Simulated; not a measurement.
# Zn2N2Mn6, PBE +U: a self-consistent calculation at fixed positions

Program: an electronic-structure code (development build), plane waves with its own PAW datasets. The cell is a known structure type with other elements put in, at an estimated volume. It was generated, and needn't be a real material.

## Input

Lengths are in Å, energies in eV and positions fractional. Keys for the starting density, mixing and convergence are left out.

```yaml
crystal:
  lattice:
    - [3.87614877, 3.87614877, 0.0]
    - [0.0, 3.87614877, 3.87614877]
    - [3.87614877, 0.0, 3.87614877]
  atoms:
    - { symbol: Zn, position: [0.0, 0.0, 0.0] }
    - { symbol: Zn, position: [0.5, 0.5, 0.5] }
    - { symbol: "N", position: [0.25, 0.25, 0.25] }
    - { symbol: "N", position: [0.75, 0.75, 0.75] }
    - { symbol: Mn, position: [0.0, 0.5, 0.0], spin: 4.5 }
    - { symbol: Mn, position: [0.5, 0.0, 0.5], spin: 4.5 }
    - { symbol: Mn, position: [0.0, 0.0, 0.5], spin: 4.5 }
    - { symbol: Mn, position: [0.5, 0.5, 0.0], spin: 4.5 }
    - { symbol: Mn, position: [0.0, 0.5, 0.5], spin: 4.5 }
    - { symbol: Mn, position: [0.5, 0.0, 0.0], spin: 4.5 }
kpoints:
  mp_grid: { grid: [4, 4, 4], shift: [0.0, 0.0, 0.0] }
magnetization:
  spin_polarized: true
scf:
  occupations: { method: fermi_dirac }
hamiltonian:
  pseudopotentials: { kind: paw }
  xc: pbe
  hubbard:
    projectors: all-electron-ortho-atomic
    sites:
      - { species: Mn, l: d, u_eff: 4.59 }
      - { species: "N", l: p, u_eff: 0.0 }
    v: [{ species: [Mn, "N"], l: [d, p], v: 0.51, r_cut: 2.326 }]
basis:
  ecutwfc: 420
```

## Result

- Free energy: -30785.9679 eV per cell, -3078.5968 eV per atom (its zero depends on the PAW datasets)
- Energy extrapolated to zero smearing: -30785.9174 eV per cell
- Valence electrons: 124
- k-points at the start of the run: 36 (the crystal's symmetry wasn't imposed)
- Spin: collinear
- Total spin moment of the cell: about 7.5 μB

Electrons near each atom are the smooth valence density's integral over a sphere (radii in Å: Zn 1.40, N 1.02, Mn 1.40). The spheres may overlap, only waves up to 11 Å⁻¹ are summed, and the values aren't ionic charges. The spin moments are the program's own, from other spheres that don't overlap.

| Atom | Electrons | Spin moment, μB |
|---|---|---|
| Zn 1 | 11.64 | -0.07 |
| Zn 2 | 11.64 | -0.07 |
| N 3 | 5.31 | -0.04 |
| N 4 | 5.31 | -0.04 |
| Mn 5 | 14.92 | -3.38 |
| Mn 6 | 14.92 | -3.38 |
| Mn 7 | 14.92 | 3.36 |
| Mn 8 | 14.92 | 3.36 |
| Mn 9 | 14.92 | 3.36 |
| Mn 10 | 14.92 | 3.36 |

Long-wave Fourier components of the smooth valence density, as its integral over the cell times exp(-iG·r), in electrons:

| h k l | d, Å | Re | Im |
|---|---|---|---|
| 0 1 1 | 3.876 | -12.3 | 0.00 |
| 1 0 1 | 3.876 | -12.3 | 0.00 |
| 1 1 0 | 3.876 | -12.3 | 0.00 |
| 0 1 -1 | 2.741 | 2.77 | 0.00 |
| 1 0 -1 | 2.741 | 2.73 | 0.00 |
| 1 1 2 | 2.741 | 2.77 | 0.00 |
| 1 2 1 | 2.741 | 2.73 | 0.00 |
| 1 -1 0 | 2.741 | 2.77 | 0.00 |
| 2 1 1 | 2.741 | 2.77 | 0.00 |
| 0 0 2 | 2.238 | 58.9 | 0.00 |
| 0 2 0 | 2.238 | 58.9 | 0.00 |
| 2 0 0 | 2.238 | 58.9 | 0.00 |
| 2 2 2 | 2.238 | 58.9 | 0.00 |
| 0 2 2 | 1.938 | 60.2 | 0.00 |

This state isn't known to be the ground state.
